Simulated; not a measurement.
# Fe4P4, a composed functional: a self-consistent calculation at fixed positions

Program: an electronic-structure code (development build), plane waves with its own PAW datasets. The cell is a known structure type with other elements put in, at an estimated volume. It was generated, and needn't be a real material.

## Input

Lengths are in Å, energies in eV and positions fractional. Keys for the starting density, mixing and convergence are left out.

```yaml
crystal:
  lattice:
    - [5.846792, 0.0, 0.0]
    - [0.0, 5.275498, 0.0]
    - [0.0, 0.0, 3.271604]
  atoms:
    - { symbol: Fe, position: [0.19, 0.01, 0.25] }
    - { symbol: Fe, position: [0.81, 0.99, 0.75] }
    - { symbol: Fe, position: [0.69, 0.49, 0.75] }
    - { symbol: Fe, position: [0.31, 0.51, 0.25] }
    - { symbol: P, position: [0.58, 0.2, 0.25] }
    - { symbol: P, position: [0.42, 0.8, 0.75] }
    - { symbol: P, position: [0.08, 0.3, 0.75] }
    - { symbol: P, position: [0.92, 0.7, 0.25] }
kpoints:
  mp_grid: { grid: [2, 2, 4], shift: [0, 0, 0] }
magnetization:
  spin_polarized: false
scf:
  occupations: { method: gaussian, width: 0.1273 }
hamiltonian:
  pseudopotentials: { kind: paw }
  xc:
    exchange: pbe
    correlation: pbe
    exx: { coeff: 0.156, omega: 0.255 }
basis:
  ecutwfc: 420
```

## Result

The hybrid ran on the mesh above. Its free energy and density were then corrected to a 3×4×6 mesh, by adding the change that a PBE run showed between the two meshes.

- Free energy: -20942.4204 eV per cell, -2617.8026 eV per atom (its zero depends on the PAW datasets)
- Valence electrons: 84
- k-points at the start of the run: 12
- Spin: not polarised

Electrons near each atom are the smooth valence density's integral over a sphere (radii in Å: Fe 1.40, P 1.39). The spheres may overlap, only waves up to 11 Å⁻¹ are summed, and the values aren't ionic charges.

| Atom | Electrons |
|---|---|
| Fe 1 | 16.25 |
| Fe 2 | 16.25 |
| Fe 3 | 16.25 |
| Fe 4 | 16.25 |
| P 5 | 4.84 |
| P 6 | 4.84 |
| P 7 | 4.84 |
| P 8 | 4.84 |

Long-wave Fourier components of the smooth valence density, as its integral over the cell times exp(-iG·r), in electrons:

| h k l | d, Å | Re | Im |
|---|---|---|---|
| 1 1 0 | 3.917 | 16.3 | 0.00 |
| 1 -1 0 | 3.917 | 16.3 | 0.00 |
| 2 0 0 | 2.923 | -29.5 | 0.00 |
| 1 0 1 | 2.855 | -38.5 | 0.00 |
| 1 0 -1 | 2.855 | 38.5 | 0.00 |
| 0 2 0 | 2.638 | 37.9 | 0.00 |
| 2 1 0 | 2.557 | -5.33 | 0.00 |
| 2 -1 0 | 2.557 | 5.33 | 0.00 |
| 1 1 1 | 2.511 | 2.54 | 0.00 |
| 1 1 -1 | 2.511 | -2.54 | 0.00 |
| 1 -1 1 | 2.511 | -2.54 | 0.00 |
| 1 -1 -1 | 2.511 | 2.54 | 0.00 |
| 1 2 0 | 2.404 | -3.60 | 0.00 |
| 1 -2 0 | 2.404 | 3.60 | 0.00 |

This state isn't known to be the ground state.
